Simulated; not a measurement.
# V2Ca6N6, PBE: a self-consistent calculation at fixed positions

Program: an electronic-structure code (development build), plane waves with its own PAW datasets. The cell matches entry 1005057 of the Crystallography Open Database, at 1.042 times its volume per atom.

## Input

Lengths are in Å, energies in eV and positions fractional. Keys for the starting density, mixing and convergence are left out.

```yaml
crystal:
  lattice:
    - [6.810155, 0.0, 0.0]
    - [0.0, 5.134231, 0.0]
    - [1.314024, 0.0, 6.685277]
  atoms:
    - { symbol: V, position: [0.8028, 0.25, 0.3028] }
    - { symbol: V, position: [0.1972, 0.75, 0.6972] }
    - { symbol: Ca, position: [0.3915, 0.25, 0.8915] }
    - { symbol: Ca, position: [0.6085, 0.75, 0.1085] }
    - { symbol: Ca, position: [0.9021, 0.25, 0.8297] }
    - { symbol: Ca, position: [0.0979, 0.75, 0.1703] }
    - { symbol: Ca, position: [0.3298, 0.25, 0.4022] }
    - { symbol: Ca, position: [0.6702, 0.75, 0.5978] }
    - { symbol: "N", position: [0.6268, 0.25, 0.1271] }
    - { symbol: "N", position: [0.3732, 0.75, 0.8729] }
    - { symbol: "N", position: [0.318, 0.75, 0.4315] }
    - { symbol: "N", position: [0.682, 0.25, 0.5685] }
    - { symbol: "N", position: [0.9317, 0.75, 0.8159] }
    - { symbol: "N", position: [0.0683, 0.25, 0.1841] }
kpoints:
  mp_grid: { grid: [3, 4, 3], shift: [0.5, 0.5, 0.5] }
magnetization:
  spin_polarized: false
scf:
  occupations: { method: fermi_dirac }
  lower_state_search: "off"
hamiltonian:
  pseudopotentials: { kind: paw }
  xc: pbe
basis:
  ecutwfc: 420
```

## Result

- Free energy: -19044.7642 eV per cell, -1360.3403 eV per atom (its zero depends on the PAW datasets)
- Energy extrapolated to zero smearing: -19044.7597 eV per cell
- Valence electrons: 116
- k-points at the start of the run: 10
- Spin: not polarised

Electrons near each atom are the smooth valence density's integral over a sphere (radii in Å: V 1.40, Ca 1.40, N 1.02). The spheres may overlap, only waves up to 11 Å⁻¹ are summed, and the values aren't ionic charges.

| Atom | Electrons |
|---|---|
| V 1 | 13.24 |
| V 2 | 13.24 |
| Ca 3 | 8.53 |
| Ca 4 | 8.53 |
| Ca 5 | 8.52 |
| Ca 6 | 8.52 |
| Ca 7 | 8.53 |
| Ca 8 | 8.53 |
| N 9 | 4.86 |
| N 10 | 4.86 |
| N 11 | 4.80 |
| N 12 | 4.80 |
| N 13 | 4.80 |
| N 14 | 4.80 |

Long-wave Fourier components of the smooth valence density, as the integral over the cell of the density times exp(-iG·r), in electrons:

| h k l | d, Å | Re | Im |
|---|---|---|---|
| 0 0 1 | 6.685 | 1.71 | 0.00 |
| 1 0 0 | 6.682 | -1.85 | 0.00 |
| 1 0 1 | 5.261 | 10.6 | 0.00 |
| 1 0 -1 | 4.327 | -4.54 | 0.00 |
| 0 1 1 | 4.072 | -16.0 | 0.00 |
| 0 1 -1 | 4.072 | 16.0 | 0.00 |
| 1 1 0 | 4.071 | 16.0 | 0.00 |
| 1 -1 0 | 4.071 | -16.0 | 0.00 |
| 1 1 1 | 3.674 | -6.35 | 0.00 |
| 1 -1 1 | 3.674 | 6.35 | 0.00 |
| 0 0 2 | 3.343 | -14.5 | 0.00 |
| 2 0 0 | 3.341 | -14.3 | 0.00 |
| 1 1 -1 | 3.309 | 0.07 | 0.00 |
| 1 -1 -1 | 3.309 | -0.07 | 0.00 |

This state isn't known to be the ground state.
